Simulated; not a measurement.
# LiBr, r2SCAN with spin-orbit coupling: a self-consistent calculation at fixed positions

Program: an electronic-structure code (development build), plane waves with its own PAW datasets. The cell matches entry 1011363 of the Crystallography Open Database, at 1.045 times its volume per atom.

## Input

Lengths are in Å, energies in eV and positions fractional. Keys for the starting density, mixing and convergence are left out.

```yaml
crystal:
  lattice:
    - [0.0, 2.784963, 2.784963]
    - [2.784963, 0.0, 2.784963]
    - [2.784963, 2.784963, 0.0]
  atoms:
    - { symbol: Li, position: [0.0, 0.0, 0.0] }
    - { symbol: Br, position: [0.5, 0.5, 0.5] }
kpoints:
  mp_grid: { grid: [6, 6, 6], shift: [0.0, 0.0, 0.0] }
magnetization:
  noncollinear: true
  spin_orbit: true
scf:
  occupations: { method: fermi_dirac }
hamiltonian:
  pseudopotentials: { kind: paw_fr }
  xc: r2scan
basis:
  ecutwfc: 500
```

## Result

- Free energy: -2998.0195 eV per cell, -1499.0098 eV per atom (its zero depends on the PAW datasets)
- Energy extrapolated to zero smearing: -2998.0195 eV per cell
- Valence electrons: 10
- k-points at the start of the run: 16
- Spin: spinor wavefunctions, with every site's spin moment under 0.01 μB

Electrons near each atom are the smooth valence density's integral over a sphere (radii in Å: Li 1.40, Br 1.40). The spheres may overlap, only waves up to 11 Å⁻¹ are summed, and the values aren't ionic charges.

| Atom | Electrons |
|---|---|
| Li 1 | 2.45 |
| Br 2 | 6.15 |

Long-wave Fourier components of the smooth valence density, as its integral over the cell times exp(-iG·r), in electrons:

| h k l | d, Å | Re | Im |
|---|---|---|---|
| 0 0 1 | 3.216 | -1.43 | 0.00 |
| 0 1 0 | 3.216 | -1.43 | 0.00 |
| 1 0 0 | 3.216 | -1.43 | 0.00 |
| 1 1 1 | 3.216 | -1.43 | 0.00 |
| 0 1 1 | 2.785 | 4.21 | 0.00 |
| 1 0 1 | 2.785 | 4.21 | 0.00 |
| 1 1 0 | 2.785 | 4.21 | 0.00 |
| 1 2 1 | 1.969 | 2.16 | 0.00 |
| 2 1 1 | 1.969 | 2.16 | 0.00 |
| 0 1 -1 | 1.969 | 2.16 | 0.00 |
| 1 0 -1 | 1.969 | 2.16 | 0.00 |
| 1 1 2 | 1.969 | 2.16 | 0.00 |
| 1 -1 0 | 1.969 | 2.16 | 0.00 |
| 0 1 2 | 1.679 | 1.25 | 0.00 |

This state isn't known to be the ground state.
